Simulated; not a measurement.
# I2O8Ho2, r2SCAN: a self-consistent calculation at fixed positions

Program: an electronic-structure code (development build), plane waves with its own PAW datasets. The cell is a known structure type with other elements put in, at an estimated volume. It was generated, and needn't be a real material.

## Input

Lengths are in Å, energies in eV and positions fractional. Keys for the starting density, mixing and convergence are left out.

```yaml
crystal:
  lattice:
    - [-3.9978, 3.9978, 3.540909]
    - [3.9978, -3.9978, 3.540909]
    - [3.9978, 3.9978, -3.540909]
  atoms:
    - { symbol: I, position: [0.5, 0.5, 0.0] }
    - { symbol: I, position: [0.25, 0.75, 0.5] }
    - { symbol: O, position: [0.54, 0.35, 0.19] }
    - { symbol: O, position: [0.1, 0.41, 0.31] }
    - { symbol: O, position: [0.16, 0.35, 0.81] }
    - { symbol: O, position: [0.1, 0.79, 0.69] }
    - { symbol: O, position: [0.21, 0.9, 0.31] }
    - { symbol: O, position: [0.65, 0.46, 0.81] }
    - { symbol: O, position: [0.59, 0.9, 0.69] }
    - { symbol: O, position: [0.65, 0.84, 0.19] }
    - { symbol: Ho, position: [0.0, 0.0, 0.0] }
    - { symbol: Ho, position: [0.75, 0.25, 0.5] }
kpoints:
  mp_grid: { grid: [4, 4, 3], shift: [0.0, 0.0, 0.0] }
magnetization:
  spin_polarized: false
scf:
  occupations: { method: fermi_dirac }
  lower_state_search: standard
hamiltonian:
  pseudopotentials: { kind: paw }
  xc: r2scan
basis:
  ecutwfc: 500
```

## Result

- Free energy: -42253.0549 eV per cell, -3521.0879 eV per atom (its zero depends on the PAW datasets)
- Energy extrapolated to zero smearing: -42252.6231 eV per cell
- Valence electrons: 124
- k-points at the start of the run: 17
- Spin: not polarised

Electrons near each atom are the smooth valence density's integral over a sphere (radii in Å: I 1.40, O 0.95, Ho 1.40). The spheres may overlap, only waves up to 11 Å⁻¹ are summed, and the values aren't ionic charges.

| Atom | Electrons |
|---|---|
| I 1 | 16.16 |
| I 2 | 16.16 |
| O 3 | 5.71 |
| O 4 | 5.71 |
| O 5 | 5.71 |
| O 6 | 5.71 |
| O 7 | 5.71 |
| O 8 | 5.71 |
| O 9 | 5.71 |
| O 10 | 5.71 |
| Ho 11 | 18.62 |
| Ho 12 | 18.62 |

Long-wave Fourier components of the smooth valence density, as its integral over the cell times exp(-iG·r), in electrons:

| h k l | d, Å | Re | Im |
|---|---|---|---|
| 0 1 0 | 5.301 | 0.61 | -0.61 |
| 0 1 -1 | 5.301 | 0.61 | 0.61 |
| 1 0 0 | 5.301 | 0.61 | 0.61 |
| 1 0 -1 | 5.301 | 0.61 | -0.61 |
| 1 -1 1 | 3.998 | 60.8 | 0.00 |
| 1 -1 -1 | 3.998 | 60.8 | 0.00 |
| 0 1 1 | 3.192 | -2.53 | -2.53 |
| 0 1 -2 | 3.192 | -2.53 | 2.53 |
| 1 0 1 | 3.192 | -2.53 | 2.53 |
| 1 0 -2 | 3.192 | -2.53 | -2.53 |
| 1 -2 0 | 3.192 | -2.53 | 2.53 |
| 1 -2 1 | 3.192 | -2.53 | -2.53 |
| 2 -1 0 | 3.192 | -2.53 | 2.53 |
| 2 -1 -1 | 3.192 | -2.53 | -2.53 |

This state isn't known to be the ground state.
